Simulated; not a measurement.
# Co2N2, HSE06: a self-consistent calculation at fixed positions

Program: an electronic-structure code (development build), plane waves with its own PAW datasets. The cell is a known structure type with other elements put in, at an estimated volume. It was generated, and needn't be a real material.

## Input

Lengths are in Å, energies in eV and positions fractional. Keys for the starting density, mixing and convergence are left out.

```yaml
crystal:
  lattice:
    - [2.900884, 0.0, 0.0]
    - [-1.450442, 2.512242, 0.0]
    - [0.0, 0.0, 4.724415]
  atoms:
    - { symbol: Co, position: [0.6667, 0.3333, 0.5912], spin: 3.0 }
    - { symbol: Co, position: [0.3334, 0.6667, 0.0912], spin: 3.0 }
    - { symbol: "N", position: [0.6667, 0.3333, 0.9688], spin: 0.0 }
    - { symbol: "N", position: [0.3334, 0.6667, 0.4688], spin: 0.0 }
kpoints:
  mp_grid: { grid: [7, 7, 4], shift: [0, 0, 0] }
magnetization:
  spin_polarized: true
scf:
  occupations: { method: fermi_dirac }
hamiltonian:
  pseudopotentials: { kind: paw }
  xc: hse06
basis:
  ecutwfc: 420
```

## Result

- Free energy: -11013.2641 eV per cell, -2753.3160 eV per atom (its zero depends on the PAW datasets)
- Energy extrapolated to zero smearing: -11013.2427 eV per cell
- Valence electrons: 44
- k-points at the start of the run: 48
- Spin: collinear
- Total spin moment of the cell: about 2.3 μB

Electrons near each atom are the smooth valence density's integral over a sphere (radii in Å: Co 1.39, N 1.02). The spheres may overlap, only waves up to 11 Å⁻¹ are summed, and the values aren't ionic charges. The spin moments are the program's own, from other spheres that don't overlap.

| Atom | Electrons | Spin moment, μB |
|---|---|---|
| Co 1 | 18.54 | 1.11 |
| Co 2 | 18.54 | 1.11 |
| N 3 | 5.34 | -0.10 |
| N 4 | 5.34 | -0.10 |

Long-wave Fourier components of the smooth valence density, as the integral over the cell of the density times exp(-iG·r), in electrons:

| h k l | d, Å | Re | Im |
|---|---|---|---|
| 0 1 0 | 2.512 | -14.2 | 0.00 |
| 1 0 0 | 2.512 | -14.2 | 0.00 |
| 1 -1 0 | 2.512 | -14.2 | 0.00 |
| 0 0 2 | 2.362 | 14.0 | -17.8 |
| 0 1 1 | 2.218 | 10.6 | 11.0 |
| 0 1 -1 | 2.218 | -10.6 | 11.0 |
| 1 0 1 | 2.218 | -10.6 | -11.0 |
| 1 0 -1 | 2.218 | 10.6 | -11.0 |
| 1 -1 1 | 2.218 | 10.6 | 11.0 |
| 1 -1 -1 | 2.218 | -10.6 | 11.0 |
| 0 1 2 | 1.721 | -4.81 | 7.03 |
| 0 1 -2 | 1.721 | -4.81 | -7.03 |
| 1 0 2 | 1.721 | -4.81 | 7.03 |
| 1 0 -2 | 1.721 | -4.81 | -7.03 |

This state isn't known to be the ground state. A hybrid can settle in a wrong state on a partly filled d or f shell, so these values are doubtful.
